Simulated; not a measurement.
# O8Li2Ba4V2, r2SCAN: a self-consistent calculation at fixed positions

Program: an electronic-structure code (development build), plane waves with its own PAW datasets. The cell is a known structure type with other elements put in, at an estimated volume. It was generated, and needn't be a real material.

## Input

Lengths are in Å, energies in eV and positions fractional. Keys for the starting density, mixing and convergence are left out.

```yaml
crystal:
  lattice:
    - [4.168659, 3.863453, 0.0]
    - [4.168659, -3.863453, 0.0]
    - [0.030142, 0.0, -7.509411]
  atoms:
    - { symbol: O, position: [0.0924, 0.0924, 0.8402] }
    - { symbol: O, position: [0.9076, 0.9076, 0.1598] }
    - { symbol: O, position: [0.2781, 0.2781, 0.5289] }
    - { symbol: O, position: [0.7219, 0.7219, 0.4711] }
    - { symbol: O, position: [0.2066, 0.564, 0.8283] }
    - { symbol: O, position: [0.436, 0.7934, 0.1717] }
    - { symbol: O, position: [0.7934, 0.436, 0.1717] }
    - { symbol: O, position: [0.564, 0.2066, 0.8283] }
    - { symbol: Li, position: [0.1751, 0.8249, 0.0] }
    - { symbol: Li, position: [0.8249, 0.1751, 0.0] }
    - { symbol: Ba, position: [0.2178, 0.7822, 0.5] }
    - { symbol: Ba, position: [0.7822, 0.2178, 0.5] }
    - { symbol: V, position: [0.7146, 0.7146, 0.2443], spin: 2.0 }
    - { symbol: V, position: [0.2854, 0.2854, 0.7557], spin: 2.0 }
    - { symbol: Ba, position: [0.2966, 0.2966, 0.1782] }
    - { symbol: Ba, position: [0.7034, 0.7034, 0.8218] }
kpoints:
  mp_grid: { grid: [3, 3, 3], shift: [0.0, 0.0, 0.5] }
magnetization:
  spin_polarized: true
scf:
  occupations: { method: fermi_dirac }
hamiltonian:
  pseudopotentials: { kind: paw }
  xc: r2scan
basis:
  ecutwfc: 500
```

## Result

- Free energy: -34668.8631 eV per cell, -2166.8039 eV per atom (its zero depends on the PAW datasets)
- Energy extrapolated to zero smearing: -34668.7488 eV per cell
- Valence electrons: 120
- k-points at the start of the run: 10
- Spin: collinear
- Total spin moment of the cell: about 3.3 μB

Electrons near each atom are the smooth valence density's integral over a sphere (radii in Å: O 0.95, Li 1.40, Ba 1.40, V 1.40). The spheres may overlap, only waves up to 11 Å⁻¹ are summed, and the values aren't ionic charges. The spin moments are the program's own, from other spheres that don't overlap.

| Atom | Electrons | Spin moment, μB |
|---|---|---|
| O 1 | 5.78 | 0.01 |
| O 2 | 5.78 | 0.01 |
| O 3 | 5.80 | -0.01 |
| O 4 | 5.80 | -0.01 |
| O 5 | 5.79 | 0.00 |
| O 6 | 5.79 | 0.00 |
| O 7 | 5.79 | 0.00 |
| O 8 | 5.79 | 0.00 |
| Li 9 | 3.71 | 0.00 |
| Li 10 | 3.71 | 0.00 |
| Ba 11 | 7.46 | 0.06 |
| Ba 12 | 7.46 | 0.06 |
| V 13 | 15.13 | 0.78 |
| V 14 | 15.13 | 0.78 |
| Ba 15 | 7.41 | 0.05 |
| Ba 16 | 7.41 | 0.05 |

Long-wave Fourier components of the smooth valence density, as its integral over the cell times exp(-iG·r), in electrons:

| h k l | d, Å | Re | Im |
|---|---|---|---|
| 0 0 1 | 7.509 | 2.81 | 0.00 |
| 0 1 0 | 5.667 | -3.73 | 0.00 |
| 1 0 0 | 5.667 | -3.73 | 0.00 |
| 0 1 1 | 4.529 | 23.8 | 0.00 |
| 1 0 1 | 4.529 | 23.8 | 0.00 |
| 0 1 -1 | 4.518 | -20.9 | 0.00 |
| 1 0 -1 | 4.518 | -20.9 | 0.00 |
| 1 1 0 | 4.169 | -14.6 | 0.00 |
| 1 -1 0 | 3.864 | 25.2 | 0.00 |
| 0 0 2 | 3.755 | -17.0 | 0.00 |
| 1 1 1 | 3.651 | -10.3 | 0.00 |
| 1 1 -1 | 3.639 | 17.6 | 0.00 |
| 1 -1 1 | 3.435 | -0.36 | 0.00 |
| 1 -1 -1 | 3.435 | -0.36 | 0.00 |

This state isn't known to be the ground state.
